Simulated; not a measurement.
# Pr2Ag2, PBE: a self-consistent calculation at fixed positions

Program: an electronic-structure code (development build), plane waves with its own PAW datasets. The cell is strained, with displaced atoms. It was generated, and needn't be a real material.

## Input

Lengths are in Å, energies in eV and positions fractional. Keys for the starting density, mixing and convergence are left out.

```yaml
crystal:
  lattice:
    - [3.822727, -0.000301, -3.738447]
    - [-0.009869, 3.758429, -0.009568]
    - [3.840488, -0.019437, 3.756208]
  atoms:
    - { symbol: Pr, position: [0.080466, 0.54884, 0.506087] }
    - { symbol: Pr, position: [0.471189, 0.564818, 0.017536] }
    - { symbol: Ag, position: [0.977494, 0.059861, 0.014333] }
    - { symbol: Ag, position: [0.497522, 0.026696, 0.454385] }
kpoints:
  mp_grid: { grid: [4, 5, 4], shift: [0.5, 0.5, 0.5] }
magnetization:
  spin_polarized: false
scf:
  occupations: { method: fermi_dirac }
  lower_state_search: "off"
hamiltonian:
  pseudopotentials: { kind: paw }
  xc: pbe
basis:
  ecutwfc: 420
```

## Result

- Free energy: -29049.3921 eV per cell, -7262.3480 eV per atom (its zero depends on the PAW datasets)
- Energy extrapolated to zero smearing: -29048.9173 eV per cell
- Valence electrons: 64
- k-points at the start of the run: 40
- Spin: not polarised

Electrons near each atom are the smooth valence density's integral over a sphere (radii in Å: Pr 1.40, Ag 1.40). The spheres may overlap, only waves up to 11 Å⁻¹ are summed, and the values aren't ionic charges.

| Atom | Electrons |
|---|---|
| Pr 1 | 10.44 |
| Pr 2 | 10.43 |
| Ag 3 | 18.06 |
| Ag 4 | 18.15 |

Long-wave Fourier components of the smooth valence density, as its integral over the cell times exp(-iG·r), in electrons:

| h k l | d, Å | Re | Im |
|---|---|---|---|
| 0 0 1 | 5.371 | 0.56 | -6.90 |
| 1 0 0 | 5.346 | -1.22 | -4.37 |
| 1 0 1 | 3.832 | 14.9 | 8.47 |
| 0 1 0 | 3.758 | 14.2 | -2.65 |
| 1 0 -1 | 3.747 | 14.7 | 0.64 |
| 0 1 -1 | 3.090 | 0.83 | 2.14 |
| 1 1 0 | 3.075 | 1.47 | 1.83 |
| 1 -1 0 | 3.075 | -2.31 | 8.36 |
| 0 1 1 | 3.069 | -0.83 | -6.37 |
| 1 -1 1 | 2.690 | 29.6 | 11.1 |
| 0 0 2 | 2.685 | 30.3 | 2.79 |
| 1 1 1 | 2.676 | 29.8 | -7.18 |
| 2 0 0 | 2.673 | 29.3 | 1.29 |
| 1 1 -1 | 2.660 | 29.6 | -10.3 |

This state isn't known to be the ground state.
